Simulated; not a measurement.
# PYLu2S4Na2, PBE: a self-consistent calculation at fixed positions

Program: an electronic-structure code (development build), plane waves with its own PAW datasets. The cell is a stack of two films. It was generated, and needn't be a real material.

## Input

Lengths are in Å, energies in eV and positions fractional. Keys for the starting density, mixing and convergence are left out.

```yaml
crystal:
  lattice:
    - [3.780374, -0.057192, -0.066983]
    - [1.840657, 3.402438, -0.016774]
    - [-0.286321, 0.082514, 17.148132]
  atoms:
    - { symbol: P, position: [0.803182, 0.070973, 0.148935] }
    - { symbol: "Y", position: [0.133899, 0.391592, 0.047963] }
    - { symbol: Lu, position: [0.793649, 0.54492, 0.450182] }
    - { symbol: Lu, position: [0.460486, 0.172795, 0.833151] }
    - { symbol: S, position: [0.113911, 0.877402, 0.369821] }
    - { symbol: S, position: [0.793432, 0.553516, 0.746546] }
    - { symbol: S, position: [0.43846, 0.229141, 0.531512] }
    - { symbol: S, position: [0.09603, 0.873451, 0.911555] }
    - { symbol: Na, position: [0.468297, 0.201074, 0.255638] }
    - { symbol: Na, position: [0.134094, 0.876172, 0.64242] }
kpoints:
  mp_grid: { grid: [5, 5, 1], shift: [0.0, 0.5, 0.5] }
magnetization:
  spin_polarized: false
scf:
  occupations: { method: fermi_dirac, width: 0.0171 }
  lower_state_search: "off"
hamiltonian:
  pseudopotentials: { kind: paw }
  xc: pbe
basis:
  ecutwfc: 420
```

## Result

- Free energy: -40664.6722 eV per cell, -4066.4672 eV per atom (its zero depends on the PAW datasets)
- Energy extrapolated to zero smearing: -40664.6709 eV per cell
- Valence electrons: 108
- k-points at the start of the run: 13
- Spin: not polarised

Electrons near each atom are the smooth valence density's integral over a sphere (radii in Å: P 1.39, Y 1.40, Lu 1.40, S 1.32, Na 1.40). The spheres may overlap, only waves up to 11 Å⁻¹ are summed, and the values aren't ionic charges.

| Atom | Electrons |
|---|---|
| P 1 | 4.49 |
| Y 2 | 8.86 |
| Lu 3 | 22.99 |
| Lu 4 | 23.00 |
| S 5 | 5.48 |
| S 6 | 5.44 |
| S 7 | 5.49 |
| S 8 | 5.51 |
| Na 9 | 8.52 |
| Na 10 | 8.27 |

Long-wave Fourier components of the smooth valence density, as its integral over the cell times exp(-iG·r), in electrons:

| h k l | d, Å | Re | Im |
|---|---|---|---|
| 0 0 1 | 17.140 | -8.86 | 10.5 |
| 0 0 2 | 8.570 | 5.27 | 24.5 |
| 0 0 3 | 5.713 | -25.9 | -14.9 |
| 0 0 4 | 4.285 | -2.90 | -1.16 |
| 0 1 0 | 3.430 | -2.48 | -15.3 |
| 0 0 5 | 3.428 | 6.50 | -41.8 |
| 0 1 1 | 3.369 | 17.9 | -5.62 |
| 0 1 -1 | 3.357 | 11.4 | -27.1 |
| 1 0 0 | 3.351 | -7.27 | 2.25 |
| 1 0 -1 | 3.310 | -17.4 | -9.14 |
| 1 1 0 | 3.269 | -19.3 | 7.11 |
| 1 0 1 | 3.267 | 0.37 | -25.3 |
| 1 1 -1 | 3.226 | 2.93 | 21.8 |
| 1 1 1 | 3.196 | -10.2 | 19.7 |

This state isn't known to be the ground state.
